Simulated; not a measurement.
# Rh4Si4, r2SCAN0: a self-consistent calculation at fixed positions

Program: an electronic-structure code (development build), plane waves with its own PAW datasets. The cell is a known structure type with other elements put in, then strained and with its atoms displaced. It was generated, and needn't be a real material.

## Input

Lengths are in Å, energies in eV and positions fractional. Keys for the starting density, mixing and convergence are left out.

```yaml
crystal:
  lattice:
    - [6.269232, -0.006859, -0.137777]
    - [-0.006033, 5.716817, 0.076382]
    - [-0.069101, 0.043551, 3.1124]
  atoms:
    - { symbol: Rh, position: [0.182037, 0.992864, 0.230455] }
    - { symbol: Rh, position: [0.779455, 0.984068, 0.78416] }
    - { symbol: Rh, position: [0.757399, 0.545701, 0.794822] }
    - { symbol: Rh, position: [0.279218, 0.482109, 0.253127] }
    - { symbol: Si, position: [0.563962, 0.235807, 0.248842] }
    - { symbol: Si, position: [0.404572, 0.820009, 0.704139] }
    - { symbol: Si, position: [0.046789, 0.270193, 0.846294] }
    - { symbol: Si, position: [0.967654, 0.71515, 0.231677] }
kpoints:
  mp_grid: { grid: [2, 2, 4], shift: [0, 0, 0] }
magnetization:
  spin_polarized: false
scf:
  occupations: { method: fermi_dirac }
hamiltonian:
  pseudopotentials: { kind: paw }
  xc: r2scan0
basis:
  ecutwfc: 500
```

## Result

The hybrid ran on the mesh above. Its free energy and density were then corrected to a 3×3×6 mesh, by adding the change that an r2SCAN run showed between the two meshes.

- Free energy: -28214.5798 eV per cell, -3526.8225 eV per atom (its zero depends on the PAW datasets)
- Valence electrons: 84
- k-points at the start of the run: 12
- Spin: not polarised

Electrons near each atom are the smooth valence density's integral over a sphere (radii in Å: Rh 1.40, Si 1.40). The spheres may overlap, only waves up to 11 Å⁻¹ are summed, and the values aren't ionic charges.

| Atom | Electrons |
|---|---|
| Rh 1 | 17.18 |
| Rh 2 | 16.74 |
| Rh 3 | 16.81 |
| Rh 4 | 16.74 |
| Si 5 | 3.48 |
| Si 6 | 3.71 |
| Si 7 | 4.20 |
| Si 8 | 4.75 |

Long-wave Fourier components of the smooth valence density, as the integral over the cell of the density times exp(-iG·r), in electrons:

| h k l | d, Å | Re | Im |
|---|---|---|---|
| 1 0 0 | 6.265 | 7.62 | 0.58 |
| 0 1 0 | 5.715 | 1.10 | 4.44 |
| 1 -1 0 | 4.225 | 13.4 | -0.57 |
| 1 1 0 | 4.220 | 2.95 | 2.05 |
| 2 0 0 | 3.132 | -35.9 | 0.80 |
| 0 0 1 | 3.109 | 7.17 | -0.92 |
| 0 2 0 | 2.858 | 36.1 | 0.09 |
| 1 0 -1 | 2.835 | 39.7 | 4.19 |
| 0 1 1 | 2.763 | -3.69 | 1.38 |
| 2 -1 0 | 2.748 | 4.57 | -5.05 |
| 2 1 0 | 2.745 | 1.17 | -11.4 |
| 1 0 1 | 2.737 | -34.7 | 3.82 |
| 0 1 -1 | 2.700 | 4.88 | -0.29 |
| 1 -2 0 | 2.601 | -2.62 | -0.17 |

This state isn't known to be the ground state.
